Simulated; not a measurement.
# YO6Ba2Nb, r2SCAN: a self-consistent calculation at fixed positions

Program: an electronic-structure code (development build), plane waves with its own PAW datasets. The cell is strained, with displaced atoms. It was generated, and needn't be a real material.

## Input

Lengths are in Å, energies in eV and positions fractional. Keys for the starting density, mixing and convergence are left out.

```yaml
crystal:
  lattice:
    - [0.004425, 4.214527, 4.132859]
    - [4.243075, -0.038204, 4.175488]
    - [4.250144, 4.264226, -0.045273]
  atoms:
    - { symbol: "Y", position: [0.007408, 0.971305, 0.965453] }
    - { symbol: O, position: [0.765247, 0.279959, 0.242169] }
    - { symbol: O, position: [0.233753, 0.766654, 0.265426] }
    - { symbol: O, position: [0.277351, 0.730084, 0.706051] }
    - { symbol: O, position: [0.776433, 0.242229, 0.713575] }
    - { symbol: O, position: [0.282014, 0.229613, 0.778719] }
    - { symbol: O, position: [0.747714, 0.756007, 0.232739] }
    - { symbol: Ba, position: [0.290621, 0.228094, 0.22678] }
    - { symbol: Ba, position: [0.790341, 0.724798, 0.738215] }
    - { symbol: Nb, position: [0.513841, 0.507123, 0.504609] }
kpoints:
  mp_grid: { grid: [4, 4, 4], shift: [0.5, 0.5, 0.5] }
magnetization:
  spin_polarized: false
scf:
  occupations: { method: fermi_dirac, width: 0.0772 }
  lower_state_search: "off"
hamiltonian:
  pseudopotentials: { kind: paw }
  xc: r2scan
basis:
  ecutwfc: 500
```

## Result

- Free energy: -23779.9419 eV per cell, -2377.9942 eV per atom (its zero depends on the PAW datasets)
- Energy extrapolated to zero smearing: -23779.9419 eV per cell
- Valence electrons: 80
- k-points at the start of the run: 32
- Spin: not polarised

Electrons near each atom are the smooth valence density's integral over a sphere (radii in Å: Y 1.40, O 0.95, Ba 1.40, Nb 1.40). The spheres may overlap, only waves up to 11 Å⁻¹ are summed, and the values aren't ionic charges.

| Atom | Electrons |
|---|---|
| Y 1 | 9.42 |
| O 2 | 5.67 |
| O 3 | 5.67 |
| O 4 | 5.89 |
| O 5 | 5.78 |
| O 6 | 5.69 |
| O 7 | 5.81 |
| Ba 8 | 7.36 |
| Ba 9 | 7.36 |
| Nb 10 | 11.87 |

Long-wave Fourier components of the smooth valence density, as the integral over the cell of the density times exp(-iG·r), in electrons:

| h k l | d, Å | Re | Im |
|---|---|---|---|
| 0 0 1 | 4.919 | -2.83 | 1.50 |
| 0 1 0 | 4.908 | -1.87 | 1.77 |
| 1 1 1 | 4.849 | -7.94 | 4.10 |
| 1 0 0 | 4.842 | -1.76 | 0.58 |
| 1 0 1 | 4.258 | 15.1 | 0.41 |
| 0 1 1 | 4.244 | 15.7 | -1.54 |
| 1 1 0 | 4.176 | 15.3 | -0.90 |
| 0 1 -1 | 3.013 | 9.75 | -1.69 |
| 1 1 2 | 3.010 | 9.12 | -0.66 |
| 1 -1 0 | 3.002 | 9.08 | -4.46 |
| 1 0 -1 | 2.978 | 8.86 | -1.84 |
| 1 2 1 | 2.976 | 9.07 | 2.83 |
| 2 1 1 | 2.951 | 8.83 | -1.10 |
| 1 0 2 | 2.579 | 1.43 | 1.88 |

This state isn't known to be the ground state.
